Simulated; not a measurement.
# NaBiCs2Cl6, PBE: a self-consistent calculation at fixed positions

Program: an electronic-structure code (development build), plane waves with its own PAW datasets. The cell is strained, with displaced atoms. It was generated, and needn't be a real material.

## Input

Lengths are in Å, energies in eV and positions fractional. Keys for the starting density, mixing and convergence are left out.

```yaml
crystal:
  lattice:
    - [0.01745, 5.27087, 5.242664]
    - [5.298014, 0.012862, 5.247251]
    - [5.312067, 5.289511, -0.001191]
  atoms:
    - { symbol: Na, position: [0.032818, 0.008852, 0.961205] }
    - { symbol: Bi, position: [0.519165, 0.529953, 0.495825] }
    - { symbol: Cs, position: [0.212594, 0.252296, 0.270234] }
    - { symbol: Cs, position: [0.771225, 0.708703, 0.73994] }
    - { symbol: Cl, position: [0.750525, 0.245701, 0.290314] }
    - { symbol: Cl, position: [0.279836, 0.701102, 0.247701] }
    - { symbol: Cl, position: [0.263787, 0.657259, 0.780043] }
    - { symbol: Cl, position: [0.782626, 0.247587, 0.699122] }
    - { symbol: Cl, position: [0.269357, 0.237088, 0.724303] }
    - { symbol: Cl, position: [0.770131, 0.712522, 0.280306] }
kpoints:
  mp_grid: { grid: [3, 3, 3], shift: [0.5, 0.5, 0.0] }
magnetization:
  spin_polarized: false
scf:
  occupations: { method: fermi_dirac }
  lower_state_search: "off"
hamiltonian:
  pseudopotentials: { kind: paw }
  xc: pbe
basis:
  ecutwfc: 420
```

## Result

- Free energy: -31714.7266 eV per cell, -3171.4727 eV per atom (its zero depends on the PAW datasets)
- Energy extrapolated to zero smearing: -31714.7266 eV per cell
- Valence electrons: 84
- k-points at the start of the run: 14
- Spin: not polarised

Electrons near each atom are the smooth valence density's integral over a sphere (radii in Å: Na 1.40, Bi 1.40, Cs 1.40, Cl 1.28). The spheres may overlap, only waves up to 11 Å⁻¹ are summed, and the values aren't ionic charges.

| Atom | Electrons |
|---|---|
| Na 1 | 8.32 |
| Bi 2 | 13.04 |
| Cs 3 | 6.70 |
| Cs 4 | 6.68 |
| Cl 5 | 6.26 |
| Cl 6 | 6.25 |
| Cl 7 | 6.38 |
| Cl 8 | 6.31 |
| Cl 9 | 6.25 |
| Cl 10 | 6.38 |

Long-wave Fourier components of the smooth valence density, as the integral over the cell of the density times exp(-iG·r), in electrons:

| h k l | d, Å | Re | Im |
|---|---|---|---|
| 0 0 1 | 6.100 | -10.0 | 1.45 |
| 1 1 1 | 6.098 | -5.06 | 2.95 |
| 0 1 0 | 6.079 | -11.6 | -0.05 |
| 1 0 0 | 6.072 | -2.27 | -0.14 |
| 0 1 1 | 5.296 | 18.7 | 2.99 |
| 1 0 1 | 5.274 | 18.2 | -5.25 |
| 1 1 0 | 5.245 | 17.4 | -5.59 |
| 1 1 2 | 3.748 | 16.2 | -0.87 |
| 1 2 1 | 3.728 | 16.1 | -4.31 |
| 1 -1 0 | 3.726 | 16.8 | 2.59 |
| 1 0 -1 | 3.726 | 14.5 | -7.66 |
| 0 1 -1 | 3.721 | 14.8 | 0.11 |
| 2 1 1 | 3.717 | 14.7 | -2.26 |
| 1 2 2 | 3.195 | 3.04 | 5.05 |

This state isn't known to be the ground state.
